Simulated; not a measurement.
# Bi2F2I2, a composed functional: a self-consistent calculation at fixed positions

Program: an electronic-structure code (development build), plane waves with its own PAW datasets. The cell is a known structure type with other elements put in, then strained and with its atoms displaced. It was generated, and needn't be a real material.

## Input

Lengths are in Å, energies in eV and positions fractional. Keys for the starting density, mixing and convergence are left out.

```yaml
crystal:
  lattice:
    - [4.299211, 0.039212, 0.001576]
    - [0.039212, 4.229513, 0.027611]
    - [0.002778, 0.048674, 7.486223]
  atoms:
    - { symbol: Bi, position: [0.034823, 0.497089, 0.144022] }
    - { symbol: Bi, position: [0.505464, 0.003551, 0.863267] }
    - { symbol: F, position: [0.052426, 0.025376, 0.032148] }
    - { symbol: F, position: [0.506373, 0.494599, 0.025973] }
    - { symbol: I, position: [0.084039, 0.495092, 0.62173] }
    - { symbol: I, position: [0.522677, 0.927093, 0.340453] }
kpoints:
  mp_grid: { grid: [4, 4, 3], shift: [0.5, 0.0, 0.0] }
magnetization:
  spin_polarized: false
scf:
  occupations: { method: fermi_dirac }
  lower_state_search: "off"
hamiltonian:
  pseudopotentials: { kind: paw }
  xc: { exchange: rpbe, correlation: pbe }
basis:
  ecutwfc: 420
```

## Result

- Free energy: -41486.7564 eV per cell, -6914.4594 eV per atom (its zero depends on the PAW datasets)
- Energy extrapolated to zero smearing: -41486.7127 eV per cell
- Valence electrons: 78
- k-points at the start of the run: 24
- Spin: not polarised

Electrons near each atom are the smooth valence density's integral over a sphere (radii in Å: Bi 1.40, F 0.96, I 1.40). The spheres may overlap, only waves up to 11 Å⁻¹ are summed, and the values aren't ionic charges.

| Atom | Electrons |
|---|---|
| Bi 1 | 12.74 |
| Bi 2 | 12.60 |
| F 3 | 6.76 |
| F 4 | 6.75 |
| I 5 | 15.07 |
| I 6 | 15.15 |

Long-wave Fourier components of the smooth valence density, as its integral over the cell times exp(-iG·r), in electrons:

| h k l | d, Å | Re | Im |
|---|---|---|---|
| 0 0 1 | 7.486 | 10.4 | -5.15 |
| 1 0 0 | 4.299 | -2.17 | -8.30 |
| 0 1 0 | 4.229 | -1.41 | 3.68 |
| 0 0 2 | 3.743 | 2.80 | -5.12 |
| 1 0 1 | 3.729 | 1.52 | 3.18 |
| 1 0 -1 | 3.727 | -5.23 | -1.68 |
| 0 1 1 | 3.703 | 7.50 | -6.66 |
| 0 1 -1 | 3.662 | -1.45 | -1.06 |
| 1 1 0 | 3.043 | -24.3 | 1.16 |
| 1 -1 0 | 2.987 | -21.6 | 11.7 |
| 1 1 1 | 2.828 | 6.10 | -2.71 |
| 1 0 2 | 2.824 | -5.13 | -33.0 |
| 1 0 -2 | 2.822 | 11.7 | 29.5 |
| 0 1 2 | 2.821 | -8.01 | 28.6 |

This state isn't known to be the ground state.
